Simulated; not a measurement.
# LaNaSe2, a composed functional: a self-consistent calculation at fixed positions

Program: an electronic-structure code (development build), plane waves with its own PAW datasets. The cell is a known structure type with other elements put in, then strained and with its atoms displaced. It was generated, and needn't be a real material.

## Input

Lengths are in Å, energies in eV and positions fractional. Keys for the starting density, mixing and convergence are left out.

```yaml
crystal:
  lattice:
    - [4.185768, -0.009202, 0.013859]
    - [-2.100853, 3.678277, 0.004994]
    - [-2.072367, 1.252182, 6.9075]
  atoms:
    - { symbol: La, position: [0.517122, 0.509172, 0.500996] }
    - { symbol: Na, position: [0.997135, 0.9832, 0.00124] }
    - { symbol: Se, position: [0.221319, 0.71779, 0.731515] }
    - { symbol: Se, position: [0.764445, 0.243238, 0.275231] }
kpoints:
  mp_grid: { grid: [5, 5, 3], shift: [0.5, 0.5, 0.0] }
magnetization:
  spin_polarized: false
scf:
  occupations: { method: fermi_dirac }
  lower_state_search: "off"
hamiltonian:
  pseudopotentials: { kind: paw }
  xc: { exchange: r2scan, correlation: pbe }
basis:
  ecutwfc: 500
```

## Result

- Free energy: -18716.0195 eV per cell, -4679.0049 eV per atom (its zero depends on the PAW datasets)
- Energy extrapolated to zero smearing: -18716.0195 eV per cell
- Valence electrons: 52
- k-points at the start of the run: 38
- Spin: not polarised

Electrons near each atom are the smooth valence density's integral over a sphere (radii in Å: La 1.40, Na 1.40, Se 1.40). The spheres may overlap, only waves up to 11 Å⁻¹ are summed, and the values aren't ionic charges.

| Atom | Electrons |
|---|---|
| La 1 | 8.22 |
| Na 2 | 8.21 |
| Se 3 | 15.25 |
| Se 4 | 15.25 |

Long-wave Fourier components of the smooth valence density, as the integral over the cell of the density times exp(-iG·r), in electrons:

| h k l | d, Å | Re | Im |
|---|---|---|---|
| 0 0 1 | 6.910 | -4.52 | 0.08 |
| 0 1 0 | 3.613 | -0.08 | 0.82 |
| 1 -1 -1 | 3.587 | 3.92 | -0.46 |
| 1 0 0 | 3.581 | 5.28 | 0.84 |
| 0 1 1 | 3.470 | -11.4 | -2.01 |
| 0 0 2 | 3.455 | -11.0 | 0.81 |
| 1 -1 0 | 3.440 | -11.9 | 0.99 |
| 1 0 -1 | 3.416 | -11.9 | -1.89 |
| 0 1 -1 | 2.988 | 32.2 | 3.69 |
| 1 0 1 | 2.986 | 31.6 | 0.13 |
| 1 -1 -2 | 2.977 | 31.8 | -1.38 |
| 0 1 2 | 2.759 | 10.2 | 1.41 |
| 1 -1 1 | 2.740 | 6.97 | -0.81 |
| 1 0 -2 | 2.719 | 5.93 | 0.80 |

This state isn't known to be the ground state.
